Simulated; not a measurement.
# EuTi2Si2, PBE +U: a self-consistent calculation at fixed positions

Program: an electronic-structure code (development build), plane waves with its own PAW datasets. The cell is a known structure type with other elements put in, at an estimated volume. It was generated, and needn't be a real material.

## Input

Lengths are in Å, energies in eV and positions fractional. Keys for the starting density, mixing and convergence are left out.

```yaml
crystal:
  lattice:
    - [0.0, 4.13340318, 0.0]
    - [4.13340318, 0.0, 0.0]
    - [2.0667011, 2.0667011, -4.95191433]
  atoms:
    - { symbol: Eu, position: [0.0, 0.0, 0.0] }
    - { symbol: Ti, position: [0.75, 0.25, 0.5] }
    - { symbol: Ti, position: [0.25, 0.75, 0.5] }
    - { symbol: Si, position: [0.368, 0.368, 0.264] }
    - { symbol: Si, position: [0.632, 0.632, 0.736] }
kpoints:
  mp_grid: { grid: [5, 5, 4], shift: [0.0, 0.0, 0.5] }
magnetization:
  spin_polarized: true
scf:
  occupations: { method: fermi_dirac }
hamiltonian:
  pseudopotentials: { kind: paw }
  xc: pbe
  hubbard:
    projectors: all-electron-ortho-atomic
    sites:
      - { species: Eu, l: f, u_eff: 2.2 }
      - { species: Ti, l: d, u_eff: 2.18 }
basis:
  ecutwfc: 420
```

## Result

- Free energy: -15033.5974 eV per cell, -3006.7195 eV per atom (its zero depends on the PAW datasets)
- Energy extrapolated to zero smearing: -15033.5312 eV per cell
- Valence electrons: 49
- k-points at the start of the run: 30
- Spin: collinear
- Total spin moment of the cell: about 7.0 μB

Electrons near each atom are the smooth valence density's integral over a sphere (radii in Å: Eu 1.40, Ti 1.40, Si 1.40). The spheres may overlap, only waves up to 11 Å⁻¹ are summed, and the values aren't ionic charges. The spin moments are the program's own, from other spheres that don't overlap.

| Atom | Electrons | Spin moment, μB |
|---|---|---|
| Eu 1 | 14.92 | 6.73 |
| Ti 2 | 11.38 | 0.04 |
| Ti 3 | 11.38 | 0.04 |
| Si 4 | 3.93 | -0.03 |
| Si 5 | 3.93 | -0.03 |

Long-wave Fourier components of the smooth valence density, as its integral over the cell times exp(-iG·r), in electrons:

| h k l | d, Å | Re | Im |
|---|---|---|---|
| 0 0 1 | 4.952 | -6.71 | 0.00 |
| 0 1 0 | 3.814 | 9.12 | 0.00 |
| 0 1 1 | 3.814 | 9.12 | 0.00 |
| 1 0 0 | 3.814 | 9.12 | 0.00 |
| 1 0 1 | 3.814 | 9.12 | 0.00 |
| 1 1 1 | 2.923 | -2.58 | 0.00 |
| 1 -1 0 | 2.923 | -2.58 | 0.00 |
| 0 1 2 | 2.579 | 9.55 | 0.00 |
| 0 1 -1 | 2.579 | 9.55 | 0.00 |
| 1 0 2 | 2.579 | 9.55 | 0.00 |
| 1 0 -1 | 2.579 | 9.55 | 0.00 |
| 1 1 0 | 2.517 | 20.4 | 0.00 |
| 1 1 2 | 2.517 | 20.4 | 0.00 |
| 1 -1 1 | 2.517 | 20.4 | 0.00 |

This state isn't known to be the ground state.
